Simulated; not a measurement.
# KYS2, B3LYP5: a self-consistent calculation at fixed positions

Program: an electronic-structure code (development build), plane waves with its own PAW datasets. The cell is a known structure type with other elements put in, then strained and with its atoms displaced. It was generated, and needn't be a real material.

## Input

Lengths are in Å, energies in eV and positions fractional. Keys for the starting density, mixing and convergence are left out.

```yaml
crystal:
  lattice:
    - [2.065329, 3.511071, -0.000981]
    - [-2.011703, 3.480109, 0.006557]
    - [-2.043221, 1.15554, 7.2185]
  atoms:
    - { symbol: K, position: [0.050903, 0.967045, 0.014272] }
    - { symbol: "Y", position: [0.451952, 0.0621, 0.488938] }
    - { symbol: S, position: [0.277925, 0.552569, 0.706675] }
    - { symbol: S, position: [0.75745, 0.464365, 0.287447] }
kpoints:
  mp_grid: { grid: [3, 3, 2], shift: [0, 0, 0] }
magnetization:
  spin_polarized: false
scf:
  occupations: { method: fermi_dirac, width: 0.084 }
hamiltonian:
  pseudopotentials: { kind: paw }
  xc: b3lyp5
basis:
  ecutwfc: 420
```

## Result

The hybrid ran on the mesh above. Its free energy and density were then corrected to a 5×5×3 mesh, by adding the change that a BLYP run showed between the two meshes.

- Free energy: -7216.6069 eV per cell, -1804.1517 eV per atom (its zero depends on the PAW datasets)
- Valence electrons: 32
- k-points at the start of the run: 10
- Spin: not polarised

Electrons near each atom are the smooth valence density's integral over a sphere (radii in Å: K 1.40, Y 1.40, S 1.32). The spheres may overlap, only waves up to 11 Å⁻¹ are summed, and the values aren't ionic charges.

| Atom | Electrons |
|---|---|
| K 1 | 7.88 |
| Y 2 | 8.79 |
| S 3 | 5.41 |
| S 4 | 5.48 |

Long-wave Fourier components of the smooth valence density, as the integral over the cell of the density times exp(-iG·r), in electrons:

| h k l | d, Å | Re | Im |
|---|---|---|---|
| 0 0 1 | 7.214 | -4.09 | -1.36 |
| 0 0 2 | 3.607 | 5.72 | -0.41 |
| 1 0 0 | 3.497 | -0.79 | -3.55 |
| 0 1 1 | 3.456 | -0.20 | 2.59 |
| 1 1 0 | 3.450 | 1.96 | -0.51 |
| 1 0 -1 | 3.371 | 4.98 | 0.92 |
| 1 1 1 | 3.328 | 4.86 | -0.28 |
| 0 1 0 | 3.325 | 4.60 | -0.76 |
| 1 0 1 | 2.962 | 14.6 | -0.61 |
| 0 1 2 | 2.943 | 15.1 | -1.20 |
| 1 1 -1 | 2.934 | 14.2 | -1.70 |
| 1 0 -2 | 2.746 | 2.43 | -1.84 |
| 1 1 2 | 2.721 | 0.53 | -1.66 |
| 0 1 -1 | 2.715 | 2.52 | 3.25 |

This state isn't known to be the ground state.
